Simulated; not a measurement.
# Cu6O8, a composed functional: a self-consistent calculation at fixed positions

Program: an electronic-structure code (development build), plane waves with its own PAW datasets. The cell is a known structure type with other elements put in, at an estimated volume. It was generated, and needn't be a real material.

## Input

Lengths are in Å, energies in eV and positions fractional. Keys for the starting density, mixing and convergence are left out.

```yaml
crystal:
  lattice:
    - [0.0, 4.177263, 4.177263]
    - [4.177263, 0.0, 4.177263]
    - [4.177263, 4.177263, 0.0]
  atoms:
    - { symbol: Cu, position: [0.125, 0.125, 0.125], spin: 4.0 }
    - { symbol: Cu, position: [0.875, 0.875, 0.875], spin: -4.0 }
    - { symbol: Cu, position: [0.5, 0.5, 0.5], spin: 4.0 }
    - { symbol: Cu, position: [0.0, 0.5, 0.5], spin: -4.0 }
    - { symbol: Cu, position: [0.5, 0.5, 0.0], spin: 4.0 }
    - { symbol: Cu, position: [0.5, 0.0, 0.5], spin: -4.0 }
    - { symbol: O, position: [0.263, 0.263, 0.263], spin: 0.6 }
    - { symbol: O, position: [0.289, 0.737, 0.737], spin: 0.6 }
    - { symbol: O, position: [0.263, 0.263, 0.711], spin: 0.6 }
    - { symbol: O, position: [0.737, 0.289, 0.737], spin: 0.6 }
    - { symbol: O, position: [0.711, 0.263, 0.263], spin: 0.6 }
    - { symbol: O, position: [0.737, 0.737, 0.737], spin: 0.6 }
    - { symbol: O, position: [0.263, 0.711, 0.263], spin: 0.6 }
    - { symbol: O, position: [0.737, 0.737, 0.289], spin: 0.6 }
kpoints:
  mp_grid: { grid: [4, 4, 4], shift: [0.0, 0.0, 0.0] }
magnetization:
  spin_polarized: true
scf:
  occupations: { method: fermi_dirac }
  lower_state_search: "off"
hamiltonian:
  pseudopotentials: { kind: paw }
  xc: { exchange: slater, correlation: lda }
basis:
  ecutwfc: 420
```

## Result

- Free energy: -43762.3099 eV per cell, -3125.8793 eV per atom (its zero depends on the PAW datasets)
- Valence electrons: 162
- Spin: collinear
- Total spin moment of the cell: about 2.2 μB

Electrons near each atom are the smooth valence density's integral over a sphere (radii in Å: Cu 1.40, O 0.95). The spheres may overlap, only waves up to 11 Å⁻¹ are summed, and the values aren't ionic charges. The spin moments are the program's own, from other spheres that don't overlap.

| Atom | Electrons | Spin moment, μB |
|---|---|---|
| Cu 1 | 18.61 | 0.10 |
| Cu 2 | 18.61 | 0.10 |
| Cu 3 | 19.28 | 0.23 |
| Cu 4 | 19.28 | 0.23 |
| Cu 5 | 19.28 | 0.23 |
| Cu 6 | 19.28 | 0.23 |
| O 7 | 5.56 | 0.12 |
| O 8 | 5.56 | 0.12 |
| O 9 | 5.56 | 0.12 |
| O 10 | 5.56 | 0.12 |
| O 11 | 5.56 | 0.12 |
| O 12 | 5.56 | 0.12 |
| O 13 | 5.56 | 0.12 |
| O 14 | 5.56 | 0.12 |

Long-wave Fourier components of the smooth valence density, as its integral over the cell times exp(-iG·r), in electrons:

| h k l | d, Å | Re | Im |
|---|---|---|---|
| 0 0 1 | 4.824 | -15.0 | 0.00 |
| 0 1 0 | 4.824 | -15.0 | 0.00 |
| 1 0 0 | 4.824 | -15.0 | 0.00 |
| 1 1 1 | 4.824 | 15.0 | 0.00 |
| 1 2 1 | 2.954 | -29.6 | 0.00 |
| 2 1 1 | 2.954 | -29.6 | 0.00 |
| 0 1 -1 | 2.954 | 29.6 | 0.00 |
| 1 0 -1 | 2.954 | 29.6 | 0.00 |
| 1 1 2 | 2.954 | -29.6 | 0.00 |
| 1 -1 0 | 2.954 | 29.6 | 0.00 |
| 0 1 2 | 2.519 | -43.8 | 0.00 |
| 0 2 1 | 2.519 | -43.8 | 0.00 |
| 1 0 2 | 2.519 | -43.8 | 0.00 |
| 1 1 -1 | 2.519 | 43.8 | 0.00 |

This state isn't known to be the ground state.
